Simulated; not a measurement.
# Sc4Cr2O10, RPBE: a self-consistent calculation at fixed positions

Program: an electronic-structure code (development build), plane waves with its own PAW datasets. The cell is a known structure type with other elements put in, at an estimated volume. It was generated, and needn't be a real material.

## Input

Lengths are in Å, energies in eV and positions fractional. Keys for the starting density, mixing and convergence are left out.

```yaml
crystal:
  lattice:
    - [0.0, 5.297995, 0.0]
    - [5.295729, -2.648998, 0.0]
    - [2.741401, 0.0, -6.920464]
  atoms:
    - { symbol: Sc, position: [0.631, 0.2594, 0.7804] }
    - { symbol: Sc, position: [0.3716, 0.7406, 0.7196] }
    - { symbol: Sc, position: [0.369, 0.7406, 0.2196] }
    - { symbol: Sc, position: [0.6284, 0.2594, 0.2804] }
    - { symbol: Cr, position: [0.0, 0.0, 0.0] }
    - { symbol: Cr, position: [0.0, 0.0, 0.5] }
    - { symbol: O, position: [0.029, 0.38, 0.344] }
    - { symbol: O, position: [0.649, 0.62, 0.156] }
    - { symbol: O, position: [0.971, 0.62, 0.656] }
    - { symbol: O, position: [0.351, 0.38, 0.844] }
    - { symbol: O, position: [0.261, 0.836, 0.944] }
    - { symbol: O, position: [0.425, 0.164, 0.556] }
    - { symbol: O, position: [0.739, 0.164, 0.056] }
    - { symbol: O, position: [0.575, 0.836, 0.444] }
    - { symbol: O, position: [0.805, 0.0, 0.75] }
    - { symbol: O, position: [0.195, 0.0, 0.25] }
kpoints:
  mp_grid: { grid: [4, 4, 3], shift: [0.0, 0.0, 0.5] }
magnetization:
  spin_polarized: false
scf:
  occupations: { method: fermi_dirac }
  lower_state_search: "off"
hamiltonian:
  pseudopotentials: { kind: paw }
  xc: rpbe
basis:
  ecutwfc: 420
```

## Result

- Free energy: -21033.5307 eV per cell, -1314.5957 eV per atom (its zero depends on the PAW datasets)
- Energy extrapolated to zero smearing: -21033.2224 eV per cell
- Valence electrons: 132
- k-points at the start of the run: 17
- Spin: not polarised

Electrons near each atom are the smooth valence density's integral over a sphere (radii in Å: Sc 1.40, Cr 1.40, O 0.95). The spheres may overlap, only waves up to 11 Å⁻¹ are summed, and the values aren't ionic charges.

| Atom | Electrons |
|---|---|
| Sc 1 | 10.15 |
| Sc 2 | 10.15 |
| Sc 3 | 10.15 |
| Sc 4 | 10.15 |
| Cr 5 | 13.22 |
| Cr 6 | 13.22 |
| O 7 | 5.69 |
| O 8 | 5.69 |
| O 9 | 5.69 |
| O 10 | 5.69 |
| O 11 | 5.69 |
| O 12 | 5.69 |
| O 13 | 5.69 |
| O 14 | 5.69 |
| O 15 | 5.64 |
| O 16 | 5.64 |

Long-wave Fourier components of the smooth valence density, as its integral over the cell times exp(-iG·r), in electrons:

| h k l | d, Å | Re | Im |
|---|---|---|---|
| 0 1 0 | 4.923 | 27.3 | 0.00 |
| 1 0 0 | 4.666 | -2.57 | 0.00 |
| 1 -1 0 | 4.666 | -2.57 | 0.00 |
| 1 0 1 | 4.225 | -0.36 | 0.00 |
| 1 -1 -1 | 4.225 | 0.36 | 0.00 |
| 1 0 -1 | 3.589 | -1.77 | 0.00 |
| 1 -1 1 | 3.589 | 1.77 | 0.00 |
| 0 1 2 | 3.502 | 37.0 | 0.00 |
| 0 0 2 | 3.460 | -8.31 | 0.00 |
| 1 -1 -2 | 3.045 | 28.2 | 0.00 |
| 1 0 2 | 3.045 | 28.2 | 0.00 |
| 1 1 1 | 2.925 | -1.86 | 0.00 |
| 1 -2 -1 | 2.925 | 1.86 | 0.00 |
| 1 1 0 | 2.790 | 29.9 | 0.00 |

This state isn't known to be the ground state.
